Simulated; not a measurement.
# WO3Na, PBE +U with spin-orbit coupling: a self-consistent calculation at fixed positions

Program: an electronic-structure code (development build), plane waves with its own PAW datasets. The cell is a known structure type with other elements put in, at an estimated volume, with no exact symmetry. It was generated, and needn't be a real material.

## Input

Lengths are in Å, energies in eV and positions fractional. Keys for the starting density, mixing and convergence are left out.

```yaml
crystal:
  lattice:
    - [4.02045007, 0.0, 0.0]
    - [0.0, 4.02045007, 0.0]
    - [0.0, 0.0, 4.02045007]
  atoms:
    - { symbol: W, position: [0.995930019, 0.979107881, 0.022568899] }
    - { symbol: O, position: [0.478097686, 0.002889308, 0.003641875] }
    - { symbol: O, position: [0.991975721, 0.491686819, 0.013938461] }
    - { symbol: O, position: [0.996128515, 0.971048671, 0.477017261] }
    - { symbol: Na, position: [0.502411394, 0.488429358, 0.486353882] }
kpoints:
  mp_grid: { grid: [5, 5, 5], shift: [0.5, 0.5, 0.5] }
magnetization:
  noncollinear: true
  spin_orbit: true
scf:
  occupations: { method: fermi_dirac }
hamiltonian:
  pseudopotentials: { kind: paw_fr }
  xc: pbe
  hubbard:
    projectors: all-electron-ortho-atomic
    sites: [{ species: W, l: d, u_eff: 1.81 }]
basis:
  ecutwfc: 420
```

## Result

- Free energy: -13598.7923 eV per cell, -2719.7585 eV per atom (its zero depends on the PAW datasets)
- Energy extrapolated to zero smearing: -13598.7807 eV per cell
- Valence electrons: 41
- k-points at the start of the run: 63
- Spin: spinor wavefunctions, with every site's spin moment under 0.01 μB

Electrons near each atom are the smooth valence density's integral over a sphere (radii in Å: W 1.40, O 0.95, Na 1.40). The spheres may overlap, only waves up to 11 Å⁻¹ are summed, and the values aren't ionic charges.

| Atom | Electrons |
|---|---|
| W 1 | 13.01 |
| O 2 | 5.72 |
| O 3 | 5.72 |
| O 4 | 5.77 |
| Na 5 | 8.18 |

Eigenvalues of the Hubbard occupation matrices (spin and orbital together):

- W 1 5d: 0.34 0.34 0.35 0.35 0.38 0.38 0.46 0.46 0.47 0.47

Long-wave Fourier components of the smooth valence density, as the integral over the cell of the density times exp(-iG·r), in electrons:

| h k l | d, Å | Re | Im |
|---|---|---|---|
| 0 0 1 | 4.021 | 7.06 | -3.28 |
| 0 1 0 | 4.021 | 6.92 | 1.25 |
| 1 0 0 | 4.021 | 7.10 | 0.02 |
| 0 1 1 | 2.843 | 9.00 | -0.48 |
| 0 1 -1 | 2.843 | 8.65 | 1.02 |
| 1 0 1 | 2.843 | 8.88 | -1.75 |
| 1 0 -1 | 2.843 | 8.77 | 0.90 |
| 1 1 0 | 2.843 | 8.72 | 1.34 |
| 1 -1 0 | 2.843 | 8.79 | -2.65 |
| 1 1 1 | 2.321 | -11.3 | -2.45 |
| 1 1 -1 | 2.321 | -11.7 | 0.29 |
| 1 -1 1 | 2.321 | -11.7 | -1.41 |
| 1 -1 -1 | 2.321 | -11.3 | 1.34 |
| 0 0 2 | 2.010 | 18.0 | 0.03 |

This state isn't known to be the ground state.
